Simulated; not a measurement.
# CaRb2Se2O6S, PBE: a self-consistent calculation at fixed positions

Program: an electronic-structure code (development build), plane waves with its own PAW datasets. The cell is a crystal's, with a point defect. It was generated, and needn't be a real material.

## Input

Lengths are in Å, energies in eV and positions fractional. Keys for the starting density, mixing and convergence are left out.

```yaml
crystal:
  lattice:
    - [5.862308, -0.005035, 0.00127]
    - [-2.935514, 5.181081, -0.054181]
    - [-2.931159, 1.65821, 6.746868]
  atoms:
    - { symbol: Ca, position: [0.97655, 0.968496, 0.007679] }
    - { symbol: Rb, position: [0.797023, 0.186116, 0.405243] }
    - { symbol: Rb, position: [0.200138, 0.823852, 0.556731] }
    - { symbol: Se, position: [0.639503, 0.385851, 0.877225] }
    - { symbol: Se, position: [0.370786, 0.630307, 0.117602] }
    - { symbol: O, position: [0.719145, 0.220387, 0.768869] }
    - { symbol: O, position: [0.762877, 0.726521, 0.784509] }
    - { symbol: O, position: [0.287377, 0.261396, 0.774382] }
    - { symbol: O, position: [0.237317, 0.732014, 0.22847] }
    - { symbol: O, position: [0.712921, 0.735575, 0.224507] }
    - { symbol: O, position: [0.23729, 0.282191, 0.234662] }
    - { symbol: S, position: [0.501041, 0.627453, 0.406773] }
kpoints:
  mp_grid: { grid: [4, 4, 3], shift: [0.5, 0.0, 0.5] }
magnetization:
  spin_polarized: false
scf:
  occupations: { method: fermi_dirac }
  lower_state_search: "off"
hamiltonian:
  pseudopotentials: { kind: paw }
  xc: pbe
total_charge: 1
basis:
  ecutwfc: 420
```

## Result

- Free energy: -23598.2867 eV per cell, -1966.5239 eV per atom (its zero depends on the PAW datasets)
- Energy extrapolated to zero smearing: -23598.2260 eV per cell
- Valence electrons: 101
- k-points at the start of the run: 24
- Spin: not polarised

Electrons near each atom are the smooth valence density's integral over a sphere (radii in Å: Ca 1.40, Rb 1.40, Se 1.40, O 0.95, S 1.32). The spheres may overlap, only waves up to 11 Å⁻¹ are summed, and the values aren't ionic charges.

| Atom | Electrons |
|---|---|
| Ca 1 | 8.56 |
| Rb 2 | 7.48 |
| Rb 3 | 7.45 |
| Se 4 | 16.28 |
| Se 5 | 16.84 |
| O 6 | 5.62 |
| O 7 | 5.70 |
| O 8 | 5.63 |
| O 9 | 5.77 |
| O 10 | 5.78 |
| O 11 | 5.64 |
| S 12 | 5.85 |

Long-wave Fourier components of the smooth valence density, as its integral over the cell times exp(-iG·r), in electrons:

| h k l | d, Å | Re | Im |
|---|---|---|---|
| 0 0 1 | 6.764 | 17.2 | -4.27 |
| 0 1 0 | 5.042 | -11.6 | 5.15 |
| 1 -1 -1 | 4.939 | -13.7 | -1.37 |
| 1 0 0 | 4.933 | -12.8 | 1.72 |
| 1 -1 0 | 4.580 | 10.4 | 2.49 |
| 0 1 1 | 4.574 | 10.4 | 2.12 |
| 1 0 -1 | 4.573 | 13.2 | 2.18 |
| 0 1 -1 | 3.662 | -26.3 | -1.37 |
| 1 -1 -2 | 3.580 | -22.8 | -2.35 |
| 1 0 1 | 3.578 | -22.5 | 2.23 |
| 0 0 2 | 3.382 | -13.3 | 4.46 |
| 1 -1 1 | 3.193 | 33.8 | -1.79 |
| 1 0 -2 | 3.191 | 32.6 | 1.76 |
| 0 1 2 | 3.163 | 30.2 | 1.82 |

This state isn't known to be the ground state.
